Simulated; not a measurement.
# Ag4Hg2S4, a composed functional: a self-consistent calculation at fixed positions

Program: an electronic-structure code (development build), plane waves with its own PAW datasets. The cell is a slab in vacuum. It was generated, and needn't be a real material.

## Input

Lengths are in Å, energies in eV and positions fractional. Keys for the starting density, mixing and convergence are left out.

```yaml
crystal:
  lattice:
    - [4.12669, 0.0, 0.0]
    - [-0.12232, -7.99975, 0.0]
    - [0.0, 0.0, 17.29628]
  atoms:
    - { symbol: Ag, position: [0.753531, 0.159764, 0.313027] }
    - { symbol: Ag, position: [0.870222, 0.661105, 0.191432] }
    - { symbol: Ag, position: [0.647042, 0.845827, 0.018402] }
    - { symbol: Ag, position: [0.52058, 0.348242, 0.128907] }
    - { symbol: Hg, position: [0.162547, 0.027403, 0.169032] }
    - { symbol: Hg, position: [0.486059, 0.521669, 0.348352] }
    - { symbol: S, position: [0.108598, 0.40481, 0.247269] }
    - { symbol: S, position: [0.53666, 0.913484, 0.262659] }
    - { symbol: S, position: [0.292256, 0.653349, 0.084148] }
    - { symbol: S, position: [0.903571, 0.146007, 0.06553] }
kpoints:
  mp_grid: { grid: [4, 3, 1], shift: [0.5, 0.5, 0.0] }
magnetization:
  spin_polarized: false
scf:
  occupations: { method: fermi_dirac }
  lower_state_search: "off"
hamiltonian:
  pseudopotentials: { kind: paw }
  xc: { exchange: { rpbe: 0.31, rpw86: 0.69 }, correlation: pbe }
basis:
  ecutwfc: 420
```

## Result

- Free energy: -61897.1468 eV per cell, -6189.7147 eV per atom (its zero depends on the PAW datasets)
- Energy extrapolated to zero smearing: -61897.0281 eV per cell
- Valence electrons: 140
- k-points at the start of the run: 6
- Spin: not polarised

Electrons near each atom are the smooth valence density's integral over a sphere (radii in Å: Ag 1.40, Hg 1.40, S 1.32). The spheres may overlap, only waves up to 11 Å⁻¹ are summed, and the values aren't ionic charges.

| Atom | Electrons |
|---|---|
| Ag 1 | 17.98 |
| Ag 2 | 17.96 |
| Ag 3 | 17.89 |
| Ag 4 | 17.91 |
| Hg 5 | 18.67 |
| Hg 6 | 18.46 |
| S 7 | 5.22 |
| S 8 | 5.31 |
| S 9 | 5.19 |
| S 10 | 5.29 |

Long-wave Fourier components of the smooth valence density, as its integral over the cell times exp(-iG·r), in electrons:

| h k l | d, Å | Re | Im |
|---|---|---|---|
| 0 0 1 | 17.296 | 39.3 | -101 |
| 0 0 2 | 8.648 | -29.7 | -27.7 |
| 0 1 0 | 8.000 | 0.12 | -0.51 |
| 0 1 1 | 7.261 | 6.11 | 17.4 |
| 0 1 -1 | 7.261 | 23.8 | 6.88 |
| 0 1 2 | 5.872 | 11.7 | 4.05 |
| 0 1 -2 | 5.872 | 2.58 | 23.8 |
| 0 0 3 | 5.765 | 5.52 | -6.83 |
| 0 1 3 | 4.677 | -2.31 | 9.53 |
| 0 1 -3 | 4.677 | 4.98 | -5.52 |
| 0 0 4 | 4.324 | -14.0 | -9.81 |
| 1 0 0 | 4.126 | -19.3 | 22.4 |
| 1 0 1 | 4.014 | 11.2 | 11.8 |
| 1 0 -1 | 4.014 | -12.4 | -2.94 |

This state isn't known to be the ground state.
